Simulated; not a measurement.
# Sr2Mo2O8, a composed functional: a self-consistent calculation at fixed positions

Program: an electronic-structure code (development build), plane waves with its own PAW datasets. The cell is strained, with displaced atoms. It was generated, and needn't be a real material.

## Input

Lengths are in Å, energies in eV and positions fractional. Keys for the starting density, mixing and convergence are left out.

```yaml
crystal:
  lattice:
    - [0.027524, 5.297931, -0.034758]
    - [5.302373, 0.027524, 0.074558]
    - [2.581853, 2.701465, -5.848552]
  atoms:
    - { symbol: Sr, position: [0.891879, 0.618953, 0.744475] }
    - { symbol: Sr, position: [0.138337, 0.376539, 0.236972] }
    - { symbol: Mo, position: [0.380681, 0.139134, 0.754131] }
    - { symbol: Mo, position: [0.61747, 0.860652, 0.262589] }
    - { symbol: O, position: [0.134412, 0.278917, 0.935015] }
    - { symbol: O, position: [0.782395, 0.944015, 0.405479] }
    - { symbol: O, position: [0.423593, 0.820424, 0.900215] }
    - { symbol: O, position: [0.309034, 0.637572, 0.410535] }
    - { symbol: O, position: [0.843371, 0.729766, 0.078499] }
    - { symbol: O, position: [0.207283, 0.07238, 0.591386] }
    - { symbol: O, position: [0.601545, 0.187083, 0.074727] }
    - { symbol: O, position: [0.720238, 0.331472, 0.581369] }
kpoints:
  mp_grid: { grid: [4, 4, 3], shift: [0.0, 0.5, 0.5] }
magnetization:
  spin_polarized: false
scf:
  occupations: { method: gaussian, width: 0.0152 }
  lower_state_search: "off"
hamiltonian:
  pseudopotentials: { kind: paw }
  xc: { exchange: r2scan, correlation: pbe }
basis:
  ecutwfc: 500
```

## Result

- Free energy: -21603.7400 eV per cell, -1800.3117 eV per atom (its zero depends on the PAW datasets)
- Energy extrapolated to zero smearing: -21603.7400 eV per cell
- Valence electrons: 96
- k-points at the start of the run: 24
- Spin: not polarised

Electrons near each atom are the smooth valence density's integral over a sphere (radii in Å: Sr 1.40, Mo 1.40, O 0.95). The spheres may overlap, only waves up to 11 Å⁻¹ are summed, and the values aren't ionic charges.

| Atom | Electrons |
|---|---|
| Sr 1 | 8.08 |
| Sr 2 | 8.11 |
| Mo 3 | 14.39 |
| Mo 4 | 14.85 |
| O 5 | 5.83 |
| O 6 | 5.86 |
| O 7 | 5.87 |
| O 8 | 5.89 |
| O 9 | 5.86 |
| O 10 | 5.75 |
| O 11 | 5.81 |
| O 12 | 5.81 |

Long-wave Fourier components of the smooth valence density, as its integral over the cell times exp(-iG·r), in electrons:

| h k l | d, Å | Re | Im |
|---|---|---|---|
| 0 0 1 | 5.866 | 0.40 | 0.02 |
| 0 1 0 | 4.883 | 9.97 | -1.40 |
| 1 0 1 | 4.853 | 10.9 | 0.35 |
| 1 0 0 | 4.804 | -8.41 | 0.55 |
| 0 1 1 | 4.780 | 11.4 | -0.35 |
| 1 1 1 | 3.767 | -1.05 | -0.29 |
| 1 -1 0 | 3.727 | -1.24 | 2.91 |
| 0 1 -1 | 3.191 | -11.9 | -1.28 |
| 1 -1 1 | 3.188 | 27.4 | -2.82 |
| 1 1 0 | 3.185 | -25.2 | 0.35 |
| 1 0 2 | 3.167 | 12.9 | -2.00 |
| 1 1 2 | 3.155 | 25.1 | -0.52 |
| 1 0 -1 | 3.126 | -10.6 | -0.99 |
| 0 1 2 | 3.105 | -12.4 | -0.92 |

This state isn't known to be the ground state.
